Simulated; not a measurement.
# Mo2Cl6, r2SCAN: a self-consistent calculation at fixed positions

Program: an electronic-structure code (development build), plane waves with its own PAW datasets. The cell matches entry 5910110 of the Crystallography Open Database, at 1.044 times its volume per atom.

## Input

Lengths are in Å, energies in eV and positions fractional. Keys for the starting density, mixing and convergence are left out.

```yaml
crystal:
  lattice:
    - [3.09040941, 4.94353901, 0.0]
    - [3.09040941, -4.94353901, 0.0]
    - [4.19128913, 0.0, -6.0756272]
  atoms:
    - { symbol: Mo, position: [0.1417, 0.8583, 0.0] }
    - { symbol: Mo, position: [0.8583, 0.1417, 0.0] }
    - { symbol: Cl, position: [0.672, 0.332, 0.777] }
    - { symbol: Cl, position: [0.668, 0.328, 0.223] }
    - { symbol: Cl, position: [0.328, 0.668, 0.223] }
    - { symbol: Cl, position: [0.332, 0.672, 0.777] }
    - { symbol: Cl, position: [0.008, 0.008, 0.726] }
    - { symbol: Cl, position: [0.992, 0.992, 0.274] }
kpoints:
  mp_grid: { grid: [4, 4, 3], shift: [0.0, 0.0, 0.0] }
magnetization:
  spin_polarized: false
scf:
  occupations: { method: tetrahedron }
  lower_state_search: "off"
hamiltonian:
  pseudopotentials: { kind: paw }
  xc: r2scan
total_charge: -2
basis:
  ecutwfc: 500
```

## Result

- Free energy: -16430.5854 eV per cell, -2053.8232 eV per atom (its zero depends on the PAW datasets)
- Valence electrons: 72
- k-points at the start of the run: 17
- Spin: not polarised

Electrons near each atom are the smooth valence density's integral over a sphere (radii in Å: Mo 1.40, Cl 1.28). The spheres may overlap, only waves up to 11 Å⁻¹ are summed, and the values aren't ionic charges.

| Atom | Electrons |
|---|---|
| Mo 1 | 12.72 |
| Mo 2 | 12.72 |
| Cl 3 | 6.35 |
| Cl 4 | 6.35 |
| Cl 5 | 6.35 |
| Cl 6 | 6.35 |
| Cl 7 | 6.39 |
| Cl 8 | 6.39 |

Long-wave Fourier components of the smooth valence density, as its integral over the cell times exp(-iG·r), in electrons:

| h k l | d, Å | Re | Im |
|---|---|---|---|
| 0 0 1 | 6.076 | 25.9 | 0.00 |
| 0 1 1 | 5.050 | 10.9 | 0.00 |
| 1 0 1 | 5.050 | 10.9 | 0.00 |
| 1 -1 0 | 4.944 | -5.22 | 0.00 |
| 0 1 0 | 4.524 | 13.6 | 0.00 |
| 1 0 0 | 4.524 | 13.6 | 0.00 |
| 1 -1 1 | 3.835 | -6.81 | 0.00 |
| 1 -1 -1 | 3.835 | -6.81 | 0.00 |
| 0 1 2 | 3.456 | 10.5 | 0.00 |
| 1 0 2 | 3.456 | 10.5 | 0.00 |
| 1 1 1 | 3.041 | 18.2 | 0.00 |
| 0 0 2 | 3.038 | -4.66 | 0.00 |
| 0 1 -1 | 2.979 | 7.25 | 0.00 |
| 1 0 -1 | 2.979 | 7.25 | 0.00 |

This state isn't known to be the ground state.
